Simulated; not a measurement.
# Eu2As2Ag2, PBE: a self-consistent calculation at fixed positions

Program: an electronic-structure code (development build), plane waves with its own PAW datasets. The cell is strained, with displaced atoms. It was generated, and needn't be a real material.

## Input

Lengths are in Å, energies in eV and positions fractional. Keys for the starting density, mixing and convergence are left out.

```yaml
crystal:
  lattice:
    - [2.382626, 3.893847, -0.047432]
    - [-2.288847, 3.839704, -0.007448]
    - [-0.071779, -0.05688, 8.010058]
  atoms:
    - { symbol: Eu, position: [0.982511, 0.006622, 0.990058] }
    - { symbol: Eu, position: [0.000421, 0.982766, 0.502637] }
    - { symbol: As, position: [0.318083, 0.339017, 0.248282] }
    - { symbol: As, position: [0.646056, 0.663285, 0.754179] }
    - { symbol: Ag, position: [0.344051, 0.327942, 0.743882] }
    - { symbol: Ag, position: [0.667868, 0.648987, 0.252832] }
kpoints:
  mp_grid: { grid: [5, 5, 3], shift: [0.0, 0.0, 0.5] }
magnetization:
  spin_polarized: false
scf:
  occupations: { method: fermi_dirac }
  lower_state_search: "off"
hamiltonian:
  pseudopotentials: { kind: paw }
  xc: pbe
basis:
  ecutwfc: 420
```

## Result

- Free energy: -42417.3421 eV per cell, -7069.5570 eV per atom (its zero depends on the PAW datasets)
- Energy extrapolated to zero smearing: -42416.4369 eV per cell
- Valence electrons: 102
- k-points at the start of the run: 38
- Spin: not polarised

Electrons near each atom are the smooth valence density's integral over a sphere (radii in Å: Eu 1.40, As 1.40, Ag 1.40). The spheres may overlap, only waves up to 11 Å⁻¹ are summed, and the values aren't ionic charges.

| Atom | Electrons |
|---|---|
| Eu 1 | 14.69 |
| Eu 2 | 14.69 |
| As 3 | 14.07 |
| As 4 | 14.12 |
| Ag 5 | 18.19 |
| Ag 6 | 18.15 |

Long-wave Fourier components of the smooth valence density, as its integral over the cell times exp(-iG·r), in electrons:

| h k l | d, Å | Re | Im |
|---|---|---|---|
| 0 0 1 | 8.009 | -0.51 | 1.19 |
| 1 0 0 | 4.040 | -4.03 | 0.50 |
| 0 0 2 | 4.004 | -29.6 | 0.85 |
| 0 1 0 | 3.956 | -4.59 | -0.26 |
| 1 1 0 | 3.866 | -0.38 | 0.43 |
| 1 0 -1 | 3.639 | -4.74 | 3.81 |
| 1 0 1 | 3.575 | 4.92 | -0.57 |
| 0 1 1 | 3.558 | 4.93 | 1.52 |
| 0 1 -1 | 3.537 | -4.48 | -3.96 |
| 1 1 -1 | 3.500 | 5.72 | -2.90 |
| 1 1 1 | 3.463 | -5.30 | 1.24 |
| 1 0 -2 | 2.876 | 43.1 | 0.68 |
| 0 1 2 | 2.825 | 39.3 | 2.30 |
| 1 0 2 | 2.813 | 38.5 | 2.49 |

This state isn't known to be the ground state.
